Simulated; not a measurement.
# TiS2Li, r2SCAN: a self-consistent calculation at fixed positions

Program: an electronic-structure code (development build), plane waves with its own PAW datasets. The cell matches entry 1529788 of the Crystallography Open Database, at 1.032 times its volume per atom.

## Input

Lengths are in Å, energies in eV and positions fractional. Keys for the starting density, mixing and convergence are left out.

```yaml
crystal:
  lattice:
    - [3.49541271, 0.0, 0.0]
    - [-1.74770635, 3.02711431, 0.0]
    - [0.0, 0.0, 6.25303969]
  atoms:
    - { symbol: Ti, position: [0.0, 0.0, 0.0] }
    - { symbol: S, position: [0.33333, 0.66667, 0.238] }
    - { symbol: S, position: [0.66667, 0.33333, 0.762] }
    - { symbol: Li, position: [0.0, 0.0, 0.5] }
kpoints:
  mp_grid: { grid: [6, 6, 3], shift: [0.0, 0.0, 0.0] }
magnetization:
  spin_polarized: false
scf:
  occupations: { method: fermi_dirac }
  lower_state_search: "off"
hamiltonian:
  pseudopotentials: { kind: paw }
  xc: r2scan
basis:
  ecutwfc: 500
```

## Result

- Free energy: -4527.6525 eV per cell, -1131.9131 eV per atom (its zero depends on the PAW datasets)
- Energy extrapolated to zero smearing: -4527.6110 eV per cell
- Valence electrons: 27
- k-points at the start of the run: 17
- Spin: not polarised

Electrons near each atom are the smooth valence density's integral over a sphere (radii in Å: Ti 1.40, S 1.32, Li 1.40). The spheres may overlap, only waves up to 11 Å⁻¹ are summed, and the values aren't ionic charges.

| Atom | Electrons |
|---|---|
| Ti 1 | 10.87 |
| S 2 | 5.46 |
| S 3 | 5.46 |
| Li 4 | 2.74 |

Long-wave Fourier components of the smooth valence density, as its integral over the cell times exp(-iG·r), in electrons:

| h k l | d, Å | Re | Im |
|---|---|---|---|
| 0 0 1 | 6.253 | 8.60 | 0.00 |
| 0 0 2 | 3.127 | 3.61 | 0.00 |
| 1 0 0 | 3.027 | 6.43 | 0.00 |
| 1 -1 0 | 3.027 | 6.43 | 0.00 |
| 0 1 0 | 3.027 | 6.43 | 0.00 |
| 1 0 1 | 2.725 | 0.94 | 0.00 |
| 1 0 -1 | 2.725 | 8.56 | 0.00 |
| 1 -1 1 | 2.725 | 8.56 | 0.00 |
| 1 -1 -1 | 2.725 | 0.94 | 0.00 |
| 0 1 1 | 2.725 | 8.56 | 0.00 |
| 0 1 -1 | 2.725 | 0.94 | 0.00 |
| 1 0 2 | 2.175 | 7.62 | 0.00 |
| 1 0 -2 | 2.175 | 8.30 | 0.00 |
| 0 1 2 | 2.175 | 8.30 | 0.00 |

This state isn't known to be the ground state.
